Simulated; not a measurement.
# Sb2PrW2, r2SCAN +U: a self-consistent calculation at fixed positions

Program: an electronic-structure code (development build), plane waves with its own PAW datasets. The cell is a known structure type with other elements put in, then strained and with its atoms displaced. It was generated, and needn't be a real material.

## Input

Lengths are in Å, energies in eV and positions fractional. Keys for the starting density, mixing and convergence are left out.

```yaml
crystal:
  lattice:
    - [-0.085824, 4.439038, 0.067797]
    - [4.426895, -0.085824, -0.006999]
    - [2.178472, 2.099728, -4.964551]
  atoms:
    - { symbol: Sb, position: [0.429146, 0.394385, 0.241843], spin: 0.0 }
    - { symbol: Sb, position: [0.603791, 0.575682, 0.786549], spin: 0.0 }
    - { symbol: Pr, position: [0.002117, 0.014652, 0.008293], spin: 2.0 }
    - { symbol: W, position: [0.727609, 0.220836, 0.499812], spin: 1.0 }
    - { symbol: W, position: [0.248423, 0.724017, 0.501626], spin: 1.0 }
kpoints:
  mp_grid: { grid: [5, 5, 4], shift: [0.5, 0.0, 0.5] }
magnetization:
  spin_polarized: true
scf:
  occupations: { method: fermi_dirac }
hamiltonian:
  pseudopotentials: { kind: paw }
  xc: r2scan
  hubbard:
    projectors: all-electron-ortho-atomic
    sites: [{ species: Pr, l: f, u_eff: 5.18 }]
basis:
  ecutwfc: 500
```

## Result

- Free energy: -40735.4941 eV per cell, -8147.0988 eV per atom (its zero depends on the PAW datasets)
- Energy extrapolated to zero smearing: -40735.4296 eV per cell
- Valence electrons: 71
- k-points at the start of the run: 50
- Spin: collinear
- Total spin moment of the cell: about 2.0 μB

Electrons near each atom are the smooth valence density's integral over a sphere (radii in Å: Sb 1.40, Pr 1.40, W 1.40). The spheres may overlap, only waves up to 11 Å⁻¹ are summed, and the values aren't ionic charges. The spin moments are the program's own, from other spheres that don't overlap.

| Atom | Electrons | Spin moment, μB |
|---|---|---|
| Sb 1 | 14.17 | 0.00 |
| Sb 2 | 13.91 | 0.00 |
| Pr 3 | 10.49 | 2.03 |
| W 4 | 12.84 | -0.02 |
| W 5 | 12.72 | -0.02 |

Eigenvalues of the Hubbard occupation matrices (spin up; spin down):

- Pr 3 4f: 0.01 0.01 0.01 0.01 0.01 0.99 0.99; 0.00 0.01 0.01 0.01 0.01 0.01 0.01

Long-wave Fourier components of the smooth valence density, as its integral over the cell times exp(-iG·r), in electrons:

| h k l | d, Å | Re | Im |
|---|---|---|---|
| 0 0 1 | 4.993 | -9.45 | -0.70 |
| 1 0 0 | 4.100 | -12.0 | 1.74 |
| 0 1 1 | 4.049 | -6.70 | -1.27 |
| 0 1 0 | 4.042 | -10.3 | -2.44 |
| 1 0 1 | 4.008 | -4.33 | 2.21 |
| 1 -1 0 | 3.195 | 8.59 | -1.63 |
| 1 1 1 | 3.073 | 8.17 | -6.35 |
| 1 -1 -1 | 2.720 | 20.4 | -0.89 |
| 1 0 -1 | 2.702 | 11.9 | 0.12 |
| 0 1 2 | 2.663 | 15.3 | -1.76 |
| 1 -1 1 | 2.663 | 19.0 | -1.68 |
| 0 1 -1 | 2.657 | 11.0 | 1.03 |
| 1 1 0 | 2.641 | 23.6 | 2.57 |
| 1 0 2 | 2.624 | 13.6 | -3.58 |

This state isn't known to be the ground state. An open f shell has many self-consistent states, and a run often ends in a higher one.
